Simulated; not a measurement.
# SmNi2Sn2, r2SCAN +U: a self-consistent calculation at fixed positions

Program: an electronic-structure code (development build), plane waves with its own PAW datasets. The cell is strained, with displaced atoms. It was generated, and needn't be a real material.

## Input

Lengths are in Å, energies in eV and positions fractional. Keys for the starting density, mixing and convergence are left out.

```yaml
crystal:
  lattice:
    - [-0.0014, 4.310718, 0.00195]
    - [4.326546, -0.0014, 0.00059]
    - [2.161896, 2.152419, -4.971804]
  atoms:
    - { symbol: Sm, position: [0.979407, 0.971446, 0.012811], spin: 5.0 }
    - { symbol: Ni, position: [0.723183, 0.271121, 0.496334], spin: -2.0 }
    - { symbol: Ni, position: [0.229211, 0.73554, 0.4921], spin: 2.0 }
    - { symbol: Sn, position: [0.349751, 0.350694, 0.269191] }
    - { symbol: Sn, position: [0.617404, 0.567055, 0.754717] }
kpoints:
  mp_grid: { grid: [5, 5, 4], shift: [0.5, 0.0, 0.0] }
magnetization:
  spin_polarized: true
scf:
  occupations: { method: fermi_dirac }
hamiltonian:
  pseudopotentials: { kind: paw }
  xc: r2scan
  hubbard:
    projectors: all-electron-ortho-atomic
    sites:
      - { species: Ni, l: d, u_eff: 6.99 }
      - { species: Sm, l: f, u_eff: 6.81 }
basis:
  ecutwfc: 500
```

## Result

- Free energy: -32021.7460 eV per cell, -6404.3492 eV per atom (its zero depends on the PAW datasets)
- Energy extrapolated to zero smearing: -32021.7219 eV per cell
- Valence electrons: 80
- k-points at the start of the run: 51
- Spin: collinear
- Total spin moment of the cell: about 6.0 μB

Electrons near each atom are the smooth valence density's integral over a sphere (radii in Å: Sm 1.40, Ni 1.38, Sn 1.40). The spheres may overlap, only waves up to 11 Å⁻¹ are summed, and the values aren't ionic charges. The spin moments are the program's own, from other spheres that don't overlap.

| Atom | Electrons | Spin moment, μB |
|---|---|---|
| Sm 1 | 13.93 | 5.89 |
| Ni 2 | 17.93 | -0.95 |
| Ni 3 | 17.84 | 0.95 |
| Sn 4 | 12.79 | -0.01 |
| Sn 5 | 12.75 | -0.01 |

Long-wave Fourier components of the smooth valence density, as its integral over the cell times exp(-iG·r), in electrons:

| h k l | d, Å | Re | Im |
|---|---|---|---|
| 0 0 1 | 4.973 | -20.8 | -2.11 |
| 0 1 0 | 3.968 | -7.65 | -1.95 |
| 0 1 1 | 3.967 | 3.09 | -1.03 |
| 1 0 0 | 3.957 | -2.95 | -0.04 |
| 1 0 1 | 3.954 | -3.15 | 0.18 |
| 1 -1 0 | 3.055 | -1.81 | -7.64 |
| 1 1 1 | 3.053 | -2.46 | 2.21 |
| 0 1 -1 | 2.632 | 19.0 | 5.01 |
| 0 1 2 | 2.631 | 16.2 | 1.31 |
| 1 0 -1 | 2.629 | 19.4 | 3.65 |
| 1 0 2 | 2.627 | 18.4 | -0.73 |
| 1 -1 -1 | 2.603 | 29.5 | 3.83 |
| 1 1 0 | 2.603 | 33.0 | 5.80 |
| 1 -1 1 | 2.602 | 33.8 | 3.82 |

A later search on this cell and these settings reached a lower state, so the state above isn't the ground state. An open f shell has many self-consistent states, and a run often ends in a higher one.
